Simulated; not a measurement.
# Ir4B4Ce2, r2SCAN +U: a self-consistent calculation at fixed positions

Program: an electronic-structure code (development build), plane waves with its own PAW datasets. The cell matches entry 1510949 of the Crystallography Open Database, at 0.967 times its volume per atom.

## Input

Lengths are in Å, energies in eV and positions fractional. Keys for the starting density, mixing and convergence are left out.

```yaml
crystal:
  lattice:
    - [0.0, 4.6369754, 2.97579219]
    - [5.2628855, 0.0, 2.97579219]
    - [5.2628855, 4.6369754, 0.0]
  atoms:
    - { symbol: Ir, position: [0.75434, 0.49566, 0.49566] }
    - { symbol: Ir, position: [0.49566, 0.75434, 0.75434] }
    - { symbol: Ir, position: [0.24566, 0.50434, 0.50434] }
    - { symbol: Ir, position: [0.50434, 0.24566, 0.24566] }
    - { symbol: B, position: [0.447, 0.803, 0.447] }
    - { symbol: B, position: [0.803, 0.447, 0.803] }
    - { symbol: B, position: [0.553, 0.197, 0.553] }
    - { symbol: B, position: [0.197, 0.553, 0.197] }
    - { symbol: Ce, position: [0.125, 0.125, 0.125] }
    - { symbol: Ce, position: [0.875, 0.875, 0.875] }
kpoints:
  mp_grid: { grid: [4, 4, 4], shift: [0.5, 0.0, 0.5] }
magnetization:
  spin_polarized: false
scf:
  occupations: { method: fermi_dirac }
  lower_state_search: standard
hamiltonian:
  pseudopotentials: { kind: paw }
  xc: r2scan
  hubbard:
    projectors: all-electron-ortho-atomic
    sites: [{ species: Ce, l: f, u_eff: 6.13 }]
basis:
  ecutwfc: 500
```

## Result

- Free energy: -61603.9918 eV per cell, -6160.3992 eV per atom (its zero depends on the PAW datasets)
- Valence electrons: 104
- Spin: not polarised

Electrons near each atom are the smooth valence density's integral over a sphere (radii in Å: Ir 1.40, B 1.15, Ce 1.40). The spheres may overlap, only waves up to 11 Å⁻¹ are summed, and the values aren't ionic charges.

| Atom | Electrons |
|---|---|
| Ir 1 | 16.58 |
| Ir 2 | 16.58 |
| Ir 3 | 16.58 |
| Ir 4 | 16.58 |
| B 5 | 3.28 |
| B 6 | 3.28 |
| B 7 | 3.28 |
| B 8 | 3.28 |
| Ce 9 | 9.29 |
| Ce 10 | 9.29 |

Eigenvalues of the Hubbard occupation matrices (for one spin):

- Ce 9 4f: 0.01 0.01 0.01 0.01 0.01 0.01 0.38
- Ce 10 4f: 0.01 0.01 0.01 0.01 0.01 0.01 0.38

Long-wave Fourier components of the smooth valence density, as its integral over the cell times exp(-iG·r), in electrons:

| h k l | d, Å | Re | Im |
|---|---|---|---|
| 0 0 1 | 4.523 | -17.8 | 0.00 |
| 0 1 0 | 4.523 | -17.8 | 0.00 |
| 1 0 0 | 4.523 | -17.8 | 0.00 |
| 1 1 1 | 4.523 | 17.8 | 0.00 |
| 1 1 2 | 3.479 | -4.42 | 0.00 |
| 1 -1 0 | 3.479 | 4.42 | 0.00 |
| 0 1 2 | 2.874 | -24.9 | 0.00 |
| 0 2 1 | 2.874 | -24.9 | 0.00 |
| 1 2 2 | 2.874 | -24.9 | 0.00 |
| 1 -1 -1 | 2.874 | 24.9 | 0.00 |
| 1 0 2 | 2.655 | 9.04 | 0.00 |
| 1 -1 1 | 2.655 | -9.04 | 0.00 |
| 2 0 1 | 2.655 | 9.04 | 0.00 |
| 2 1 2 | 2.655 | 9.04 | 0.00 |

This state isn't known to be the ground state.
